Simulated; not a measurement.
# NC5BOH12, r2SCAN: a self-consistent calculation at fixed positions

Program: an electronic-structure code (development build), plane waves with its own PAW datasets. The system is an isolated atom, molecule or cluster in a periodic box.

## Input

Lengths are in Å, energies in eV and positions fractional. Keys for the starting density, mixing and convergence are left out.

```yaml
crystal:
  lattice:
    - [10.600244, 0.0, 0.0]
    - [0.0, 11.353723, 0.0]
    - [0.0, 0.0, 12.926585]
  atoms:
    - { symbol: "N", position: [0.414112717, 0.481781952, 0.637864694] }
    - { symbol: C, position: [0.424526415, 0.512686339, 0.530245765] }
    - { symbol: C, position: [0.526207042, 0.607382981, 0.511587789] }
    - { symbol: C, position: [0.532727406, 0.431843328, 0.675412809] }
    - { symbol: B, position: [0.446791471, 0.402239514, 0.456400756] }
    - { symbol: O, position: [0.491364829, 0.423904234, 0.345724943] }
    - { symbol: C, position: [0.545878793, 0.616865069, 0.395433601] }
    - { symbol: C, position: [0.588898794, 0.500638341, 0.352137556] }
    - { symbol: H, position: [0.349142901, 0.417234215, 0.646031828] }
    - { symbol: H, position: [0.33249172, 0.547293582, 0.505387978] }
    - { symbol: H, position: [0.492454175, 0.689573787, 0.536758143] }
    - { symbol: H, position: [0.608100546, 0.580729344, 0.54648321] }
    - { symbol: H, position: [0.579283159, 0.496034823, 0.727345372] }
    - { symbol: H, position: [0.514709702, 0.352374473, 0.715834603] }
    - { symbol: H, position: [0.597526287, 0.414220516, 0.611668955] }
    - { symbol: H, position: [0.413088647, 0.310426213, 0.483888709] }
    - { symbol: H, position: [0.615336449, 0.685381184, 0.383332267] }
    - { symbol: H, position: [0.46139095, 0.64488589, 0.356646863] }
    - { symbol: H, position: [0.66750828, 0.472056803, 0.398313019] }
    - { symbol: H, position: [0.625414084, 0.516084153, 0.272654628] }
kpoints:
  mp_grid: { grid: [1, 1, 1], shift: [0.0, 0.0, 0.0] }
magnetization:
  spin_polarized: false
scf:
  occupations: { method: fermi_dirac, width: 0.0353 }
  lower_state_search: "off"
hamiltonian:
  pseudopotentials: { kind: paw }
  xc: r2scan
basis:
  ecutwfc: 500
```

## Result

- Free energy: -2560.1031 eV per cell, -128.0052 eV per atom (its zero depends on the PAW datasets)
- Energy extrapolated to zero smearing: -2560.1031 eV per cell
- Valence electrons: 46
- k-points at the start of the run: 1
- Spin: not polarised

Electrons near each atom are the smooth valence density's integral over a sphere (radii in Å: N 1.02, C 1.06, B 1.15, O 0.95, H 0.66). The spheres may overlap, only waves up to 11 Å⁻¹ are summed, and the values aren't ionic charges.

| Atom | Electrons |
|---|---|
| N 1 | 5.55 |
| C 2 | 4.76 |
| C 3 | 4.80 |
| C 4 | 4.74 |
| B 5 | 3.53 |
| O 6 | 5.97 |
| C 7 | 4.77 |
| C 8 | 5.03 |
| H 9 | 0.99 |
| H 10 | 0.87 |
| H 11 | 0.94 |
| H 12 | 0.98 |
| H 13 | 0.87 |
| H 14 | 0.93 |
| H 15 | 0.89 |
| H 16 | 0.83 |
| H 17 | 0.90 |
| H 18 | 0.91 |
| H 19 | 0.92 |
| H 20 | 0.87 |

Long-wave Fourier components of the smooth valence density, as its integral over the cell times exp(-iG·r), in electrons:

| h k l | d, Å | Re | Im |
|---|---|---|---|
| 0 0 1 | 12.927 | -31.8 | -2.16 |
| 0 1 0 | 11.354 | -38.0 | -0.60 |
| 1 0 0 | 10.600 | -39.6 | 0.45 |
| 0 1 1 | 8.530 | 28.3 | -0.30 |
| 0 1 -1 | 8.530 | 23.3 | -2.61 |
| 1 0 1 | 8.197 | 31.4 | 3.01 |
| 1 0 -1 | 8.197 | 23.1 | -1.07 |
| 1 1 0 | 7.748 | 30.2 | 0.44 |
| 1 -1 0 | 7.748 | 34.8 | -0.73 |
| 1 1 1 | 6.646 | -25.8 | 0.14 |
| 1 1 -1 | 6.646 | -14.1 | 0.47 |
| 1 -1 1 | 6.646 | -25.8 | -4.55 |
| 1 -1 -1 | 6.646 | -22.2 | -0.30 |
| 0 0 2 | 6.463 | 4.61 | 3.87 |

This state isn't known to be the ground state.
